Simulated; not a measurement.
# O2Bi2F2Ca2, a composed functional: a self-consistent calculation at fixed positions

Program: an electronic-structure code (development build), plane waves with its own PAW datasets. The cell is strained, with displaced atoms. It was generated, and needn't be a real material.

## Input

Lengths are in Å, energies in eV and positions fractional. Keys for the starting density, mixing and convergence are left out.

```yaml
crystal:
  lattice:
    - [2.692716, 2.690515, -0.001592]
    - [2.694261, -2.692059, 0.001607]
    - [-3.7e-05, 0.00811, -13.67361]
  atoms:
    - { symbol: O, position: [0.257019, 0.241796, 0.000759] }
    - { symbol: O, position: [0.733479, 0.726077, 8.9e-05] }
    - { symbol: Bi, position: [0.250201, 0.750069, 0.910791] }
    - { symbol: Bi, position: [0.743516, 0.280475, 0.086011] }
    - { symbol: F, position: [0.263908, 0.249615, 0.499191] }
    - { symbol: F, position: [0.72269, 0.732775, 0.500472] }
    - { symbol: Ca, position: [0.249504, 0.730807, 0.595814] }
    - { symbol: Ca, position: [0.741861, 0.257174, 0.401322] }
kpoints:
  mp_grid: { grid: [5, 5, 2], shift: [0.0, 0.5, 0.5] }
magnetization:
  spin_polarized: false
scf:
  occupations: { method: fermi_dirac }
  lower_state_search: "off"
hamiltonian:
  pseudopotentials: { kind: paw }
  xc: { exchange: { slater: 0.3, rpw86: 0.7 }, correlation: lda }
basis:
  ecutwfc: 420
```

## Result

- Free energy: -31306.8291 eV per cell, -3913.3536 eV per atom (its zero depends on the PAW datasets)
- Energy extrapolated to zero smearing: -31306.7878 eV per cell
- Valence electrons: 76
- k-points at the start of the run: 25
- Spin: not polarised

Electrons near each atom are the smooth valence density's integral over a sphere (radii in Å: O 0.95, Bi 1.40, F 0.96, Ca 1.40). The spheres may overlap, only waves up to 11 Å⁻¹ are summed, and the values aren't ionic charges.

| Atom | Electrons |
|---|---|
| O 1 | 5.74 |
| O 2 | 5.77 |
| Bi 3 | 12.78 |
| Bi 4 | 12.87 |
| F 5 | 6.75 |
| F 6 | 6.75 |
| Ca 7 | 8.47 |
| Ca 8 | 8.45 |

Long-wave Fourier components of the smooth valence density, as its integral over the cell times exp(-iG·r), in electrons:

| h k l | d, Å | Re | Im |
|---|---|---|---|
| 0 0 1 | 13.674 | 6.89 | 0.06 |
| 0 0 2 | 6.837 | 42.0 | 0.32 |
| 0 0 3 | 4.558 | -0.15 | -0.08 |
| 0 1 0 | 3.809 | -4.07 | 0.05 |
| 1 0 0 | 3.807 | -3.06 | -0.10 |
| 0 1 -1 | 3.670 | 16.6 | -0.66 |
| 0 1 1 | 3.668 | -17.6 | 0.65 |
| 1 0 1 | 3.668 | 17.8 | 0.62 |
| 1 0 -1 | 3.666 | -16.3 | -0.16 |
| 0 0 4 | 3.418 | 1.52 | -0.83 |
| 0 1 -2 | 3.328 | 1.87 | -1.97 |
| 1 0 2 | 3.327 | 1.81 | 0.01 |
| 0 1 2 | 3.326 | -6.21 | 1.72 |
| 1 0 -2 | 3.325 | -6.70 | 0.01 |

This state isn't known to be the ground state.
